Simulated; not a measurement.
# La2Cu2N2S2, PBE: a self-consistent calculation at fixed positions

Program: an electronic-structure code (development build), plane waves with its own PAW datasets. The cell is a known structure type with other elements put in, at an estimated volume. It was generated, and needn't be a real material.

## Input

Lengths are in Å, energies in eV and positions fractional. Keys for the starting density, mixing and convergence are left out.

```yaml
crystal:
  lattice:
    - [3.970413, 0.0, 0.0]
    - [0.0, 3.970413, 0.0]
    - [0.0, 0.0, 8.537463]
  atoms:
    - { symbol: La, position: [0.25, 0.25, 0.1444] }
    - { symbol: La, position: [0.75, 0.75, 0.8556] }
    - { symbol: Cu, position: [0.25, 0.75, 0.5] }
    - { symbol: Cu, position: [0.75, 0.25, 0.5] }
    - { symbol: "N", position: [0.25, 0.75, 0.0] }
    - { symbol: "N", position: [0.75, 0.25, 0.0] }
    - { symbol: S, position: [0.25, 0.25, 0.666] }
    - { symbol: S, position: [0.75, 0.75, 0.334] }
kpoints:
  mp_grid: { grid: [5, 5, 2], shift: [0.5, 0.5, 0.0] }
magnetization:
  spin_polarized: false
scf:
  occupations: { method: fermi_dirac }
  lower_state_search: "off"
hamiltonian:
  pseudopotentials: { kind: paw }
  xc: pbe
basis:
  ecutwfc: 420
```

## Result

- Free energy: -28328.7617 eV per cell, -3541.0952 eV per atom (its zero depends on the PAW datasets)
- Energy extrapolated to zero smearing: -28328.6621 eV per cell
- Valence electrons: 82
- k-points at the start of the run: 12
- Spin: not polarised

Electrons near each atom are the smooth valence density's integral over a sphere (radii in Å: La 1.40, Cu 1.40, N 1.02, S 1.32). The spheres may overlap, only waves up to 11 Å⁻¹ are summed, and the values aren't ionic charges.

| Atom | Electrons |
|---|---|
| La 1 | 8.49 |
| La 2 | 8.49 |
| Cu 3 | 18.53 |
| Cu 4 | 18.53 |
| N 5 | 4.81 |
| N 6 | 4.81 |
| S 7 | 5.39 |
| S 8 | 5.39 |

Long-wave Fourier components of the smooth valence density, as its integral over the cell times exp(-iG·r), in electrons:

| h k l | d, Å | Re | Im |
|---|---|---|---|
| 0 0 1 | 8.537 | -20.6 | 0.00 |
| 0 0 2 | 4.269 | 34.4 | 0.00 |
| 0 1 1 | 3.600 | -2.48 | 0.00 |
| 0 1 -1 | 3.600 | 2.48 | 0.00 |
| 1 0 1 | 3.600 | -2.48 | 0.00 |
| 1 0 -1 | 3.600 | 2.48 | 0.00 |
| 0 1 2 | 2.907 | -11.8 | 0.00 |
| 0 1 -2 | 2.907 | 11.8 | 0.00 |
| 1 0 2 | 2.907 | -11.8 | 0.00 |
| 1 0 -2 | 2.907 | 11.8 | 0.00 |
| 0 0 3 | 2.846 | -23.9 | 0.00 |
| 1 1 0 | 2.808 | 22.9 | 0.00 |
| 1 -1 0 | 2.808 | -22.9 | 0.00 |
| 1 1 1 | 2.667 | -23.2 | 0.00 |

This state isn't known to be the ground state.
